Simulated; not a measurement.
# Ba2H2Br2, r2SCAN: a self-consistent calculation at fixed positions

Program: an electronic-structure code (development build), plane waves with its own PAW datasets. The cell is a known structure type with other elements put in, at an estimated volume. It was generated, and needn't be a real material.

## Input

Lengths are in Å, energies in eV and positions fractional. Keys for the starting density, mixing and convergence are left out.

```yaml
crystal:
  lattice:
    - [4.483795, 0.0, 0.0]
    - [0.0, 4.483795, 0.0]
    - [0.0, 0.0, 7.325838]
  atoms:
    - { symbol: Ba, position: [0.0, 0.5, 0.215] }
    - { symbol: Ba, position: [0.5, 0.0, 0.785] }
    - { symbol: H, position: [0.0, 0.0, 0.0] }
    - { symbol: H, position: [0.5, 0.5, 0.0] }
    - { symbol: Br, position: [0.0, 0.5, 0.65] }
    - { symbol: Br, position: [0.5, 0.0, 0.35] }
kpoints:
  mp_grid: { grid: [4, 4, 3], shift: [0.5, 0.5, 0.5] }
magnetization:
  spin_polarized: false
scf:
  occupations: { method: fermi_dirac }
  lower_state_search: "off"
hamiltonian:
  pseudopotentials: { kind: paw }
  xc: r2scan
basis:
  ecutwfc: 500
```

## Result

- Free energy: -17556.3850 eV per cell, -2926.0642 eV per atom (its zero depends on the PAW datasets)
- Energy extrapolated to zero smearing: -17556.3850 eV per cell
- Valence electrons: 36
- k-points at the start of the run: 6
- Spin: not polarised

Electrons near each atom are the smooth valence density's integral over a sphere (radii in Å: Ba 1.40, H 0.66, Br 1.40). The spheres may overlap, only waves up to 11 Å⁻¹ are summed, and the values aren't ionic charges.

| Atom | Electrons |
|---|---|
| Ba 1 | 7.34 |
| Ba 2 | 7.34 |
| H 3 | 0.64 |
| H 4 | 0.64 |
| Br 5 | 6.17 |
| Br 6 | 6.17 |

Long-wave Fourier components of the smooth valence density, as its integral over the cell times exp(-iG·r), in electrons:

| h k l | d, Å | Re | Im |
|---|---|---|---|
| 0 0 1 | 7.326 | -1.55 | 0.00 |
| 0 1 1 | 3.824 | 0.00 | 2.89 |
| 0 1 -1 | 3.824 | 0.00 | -2.89 |
| 1 0 1 | 3.824 | 0.00 | -2.89 |
| 1 0 -1 | 3.824 | 0.00 | 2.89 |
| 0 0 2 | 3.663 | -8.90 | 0.00 |
| 1 1 0 | 3.171 | -12.2 | 0.00 |
| 1 -1 0 | 3.171 | -12.2 | 0.00 |
| 1 1 1 | 2.910 | 3.50 | 0.00 |
| 1 1 -1 | 2.910 | 3.50 | 0.00 |
| 1 -1 1 | 2.910 | 3.50 | 0.00 |
| 1 -1 -1 | 2.910 | 3.50 | 0.00 |
| 0 1 2 | 2.837 | 0.00 | 7.53 |
| 0 1 -2 | 2.837 | 0.00 | -7.53 |

This state isn't known to be the ground state.
